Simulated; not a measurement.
# Y2O4Cu2, r2SCAN +U: a self-consistent calculation at fixed positions

Program: an electronic-structure code (development build), plane waves with its own PAW datasets. The cell is strained, with displaced atoms. It was generated, and needn't be a real material.

## Input

Lengths are in Å, energies in eV and positions fractional. Keys for the starting density, mixing and convergence are left out.

```yaml
crystal:
  lattice:
    - [1.825584, 3.146399, -0.026059]
    - [-1.771541, 3.115198, 0.055162]
    - [-0.261724, 0.054143, 11.313068]
  atoms:
    - { symbol: "Y", position: [0.010799, 0.984355, 0.015245] }
    - { symbol: "Y", position: [0.035738, 0.970195, 0.512528] }
    - { symbol: O, position: [0.43174, 0.270738, 0.090996] }
    - { symbol: O, position: [0.602385, 0.645764, 0.605314] }
    - { symbol: O, position: [0.332191, 0.360835, 0.416204] }
    - { symbol: O, position: [0.695479, 0.647366, 0.902637] }
    - { symbol: Cu, position: [0.296359, 0.396727, 0.258324] }
    - { symbol: Cu, position: [0.672937, 0.625631, 0.767918] }
kpoints:
  mp_grid: { grid: [6, 6, 2], shift: [0.0, 0.5, 0.0] }
magnetization:
  spin_polarized: true
scf:
  occupations: { method: gaussian, width: 0.0334 }
hamiltonian:
  pseudopotentials: { kind: paw }
  xc: r2scan
  hubbard:
    projectors: all-electron-ortho-atomic
    sites: [{ species: Cu, l: d, u_eff: 4.24 }]
basis:
  ecutwfc: 500
```

## Result

- Free energy: -23263.0713 eV per cell, -2907.8839 eV per atom (its zero depends on the PAW datasets)
- Energy extrapolated to zero smearing: -23263.0713 eV per cell
- Valence electrons: 84
- k-points at the start of the run: 36
- Spin: collinear, with every site's spin moment under 0.01 μB

Electrons near each atom are the smooth valence density's integral over a sphere (radii in Å: Y 1.40, O 0.95, Cu 1.40). The spheres may overlap, only waves up to 11 Å⁻¹ are summed, and the values aren't ionic charges.

| Atom | Electrons |
|---|---|
| Y 1 | 8.98 |
| Y 2 | 8.99 |
| O 3 | 5.77 |
| O 4 | 5.78 |
| O 5 | 5.75 |
| O 6 | 5.97 |
| Cu 7 | 18.90 |
| Cu 8 | 20.12 |

Long-wave Fourier components of the smooth valence density, as the integral over the cell of the density times exp(-iG·r), in electrons:

| h k l | d, Å | Re | Im |
|---|---|---|---|
| 0 0 1 | 11.304 | 1.13 | 0.66 |
| 0 0 2 | 5.652 | -9.26 | 2.45 |
| 0 0 3 | 3.768 | -2.85 | -0.18 |
| 1 0 0 | 3.141 | -12.3 | -1.50 |
| 1 1 0 | 3.130 | -4.22 | 0.01 |
| 0 1 0 | 3.093 | -20.7 | 2.30 |
| 1 0 -1 | 3.054 | 33.7 | 8.65 |
| 1 1 1 | 3.025 | 35.0 | -0.66 |
| 0 1 1 | 3.018 | -26.1 | 0.32 |
| 1 1 -1 | 3.009 | -39.1 | -2.23 |
| 1 0 1 | 2.999 | -34.1 | 3.78 |
| 0 1 -1 | 2.950 | 28.8 | 0.65 |
| 0 0 4 | 2.826 | 23.8 | -11.4 |
| 1 0 -2 | 2.787 | 17.0 | -0.89 |

This state isn't known to be the ground state.
